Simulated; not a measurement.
# SSr, a composed functional: a self-consistent calculation at fixed positions

Program: an electronic-structure code (development build), plane waves with its own PAW datasets. The cell matches entry 1538782 of the Crystallography Open Database, at 0.975 times its volume per atom.

## Input

Lengths are in Å, energies in eV and positions fractional. Keys for the starting density, mixing and convergence are left out.

```yaml
crystal:
  lattice:
    - [0.0, 2.980046, 2.980046]
    - [2.980046, 0.0, 2.980046]
    - [2.980046, 2.980046, 0.0]
  atoms:
    - { symbol: S, position: [0.0, 0.0, 0.0] }
    - { symbol: Sr, position: [0.5, 0.5, 0.5] }
kpoints:
  mp_grid: { grid: [5, 5, 5], shift: [0.0, 0.0, 0.0] }
magnetization:
  spin_polarized: false
scf:
  occupations: { method: methfessel_paxton, width: 0.0184 }
  lower_state_search: "off"
hamiltonian:
  pseudopotentials: { kind: paw }
  xc: { exchange: { b88: 0.46, rpbe: 0.54 }, correlation: pbe }
basis:
  ecutwfc: 420
```

## Result

- Free energy: -4463.7468 eV per cell, -2231.8734 eV per atom (its zero depends on the PAW datasets)
- Energy extrapolated to zero smearing: -4463.7468 eV per cell
- Valence electrons: 16
- k-points at the start of the run: 10
- Spin: not polarised

Electrons near each atom are the smooth valence density's integral over a sphere (radii in Å: S 1.32, Sr 1.40). The spheres may overlap, only waves up to 11 Å⁻¹ are summed, and the values aren't ionic charges.

| Atom | Electrons |
|---|---|
| S 1 | 5.40 |
| Sr 2 | 8.06 |

Long-wave Fourier components of the smooth valence density, as its integral over the cell times exp(-iG·r), in electrons:

| h k l | d, Å | Re | Im |
|---|---|---|---|
| 0 0 1 | 3.441 | -2.02 | 0.00 |
| 0 1 0 | 3.441 | -2.02 | 0.00 |
| 1 0 0 | 3.441 | -2.02 | 0.00 |
| 1 1 1 | 3.441 | -2.02 | 0.00 |
| 0 1 1 | 2.980 | 7.32 | 0.00 |
| 1 0 1 | 2.980 | 7.32 | 0.00 |
| 1 1 0 | 2.980 | 7.32 | 0.00 |
| 0 1 -1 | 2.107 | 3.59 | 0.00 |
| 1 0 -1 | 2.107 | 3.59 | 0.00 |
| 1 1 2 | 2.107 | 3.59 | 0.00 |
| 1 2 1 | 2.107 | 3.59 | 0.00 |
| 1 -1 0 | 2.107 | 3.59 | 0.00 |
| 2 1 1 | 2.107 | 3.59 | 0.00 |
| 0 1 2 | 1.797 | -1.37 | 0.00 |

This state isn't known to be the ground state.
